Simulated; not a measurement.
# Cd4Te3, PBE: a self-consistent calculation at fixed positions

Program: an electronic-structure code (development build), plane waves with its own PAW datasets. The cell is a crystal's, with a point defect. It was generated, and needn't be a real material.

## Input

Lengths are in Å, energies in eV and positions fractional. Keys for the starting density, mixing and convergence are left out.

```yaml
crystal:
  lattice:
    - [7.190864, 4.009269, -0.140875]
    - [-2.268959, 3.787575, -0.178202]
    - [0.030298, -0.316549, 7.384942]
  atoms:
    - { symbol: Cd, position: [0.219168, 0.539291, 0.016459] }
    - { symbol: Cd, position: [0.657738, 0.010651, 0.997036] }
    - { symbol: Cd, position: [0.349219, 0.963838, 0.451221] }
    - { symbol: Cd, position: [0.85998, 0.414057, 0.512219] }
    - { symbol: Te, position: [0.680039, 0.956301, 0.399877] }
    - { symbol: Te, position: [0.316827, 0.954953, 0.854805] }
    - { symbol: Te, position: [0.784503, 0.477062, 0.904467] }
kpoints:
  mp_grid: { grid: [3, 4, 3], shift: [0.0, 0.5, 0.0] }
magnetization:
  spin_polarized: false
scf:
  occupations: { method: fermi_dirac }
  lower_state_search: "off"
hamiltonian:
  pseudopotentials: { kind: paw }
  xc: pbe
basis:
  ecutwfc: 420
```

## Result

- Free energy: -53956.6117 eV per cell, -7708.0874 eV per atom (its zero depends on the PAW datasets)
- Energy extrapolated to zero smearing: -53956.5953 eV per cell
- Valence electrons: 128
- k-points at the start of the run: 18
- Spin: not polarised

Electrons near each atom are the smooth valence density's integral over a sphere (radii in Å: Cd 1.40, Te 1.40). The spheres may overlap, only waves up to 11 Å⁻¹ are summed, and the values aren't ionic charges.

| Atom | Electrons |
|---|---|
| Cd 1 | 18.76 |
| Cd 2 | 18.90 |
| Cd 3 | 18.60 |
| Cd 4 | 18.69 |
| Te 5 | 14.20 |
| Te 6 | 14.24 |
| Te 7 | 14.27 |

Long-wave Fourier components of the smooth valence density, as its integral over the cell times exp(-iG·r), in electrons:

| h k l | d, Å | Re | Im |
|---|---|---|---|
| 1 0 0 | 8.225 | -14.8 | 10.8 |
| 0 0 1 | 7.364 | 9.93 | 5.35 |
| 1 0 -1 | 5.590 | -5.95 | -12.9 |
| 1 0 1 | 5.388 | -1.90 | -4.69 |
| 0 1 0 | 4.402 | 13.8 | 3.19 |
| 2 0 0 | 4.112 | -55.2 | 14.7 |
| 1 -1 0 | 3.936 | -55.8 | 2.79 |
| 0 1 -1 | 3.920 | -14.5 | 13.4 |
| 1 1 0 | 3.829 | -24.6 | -14.6 |
| 0 0 2 | 3.682 | 61.6 | 35.3 |
| 0 1 1 | 3.652 | -9.40 | -2.38 |
| 2 0 -1 | 3.648 | -8.31 | -27.3 |
| 1 -1 1 | 3.552 | 20.4 | 13.7 |
| 2 0 1 | 3.535 | -29.9 | -36.2 |

This state isn't known to be the ground state.
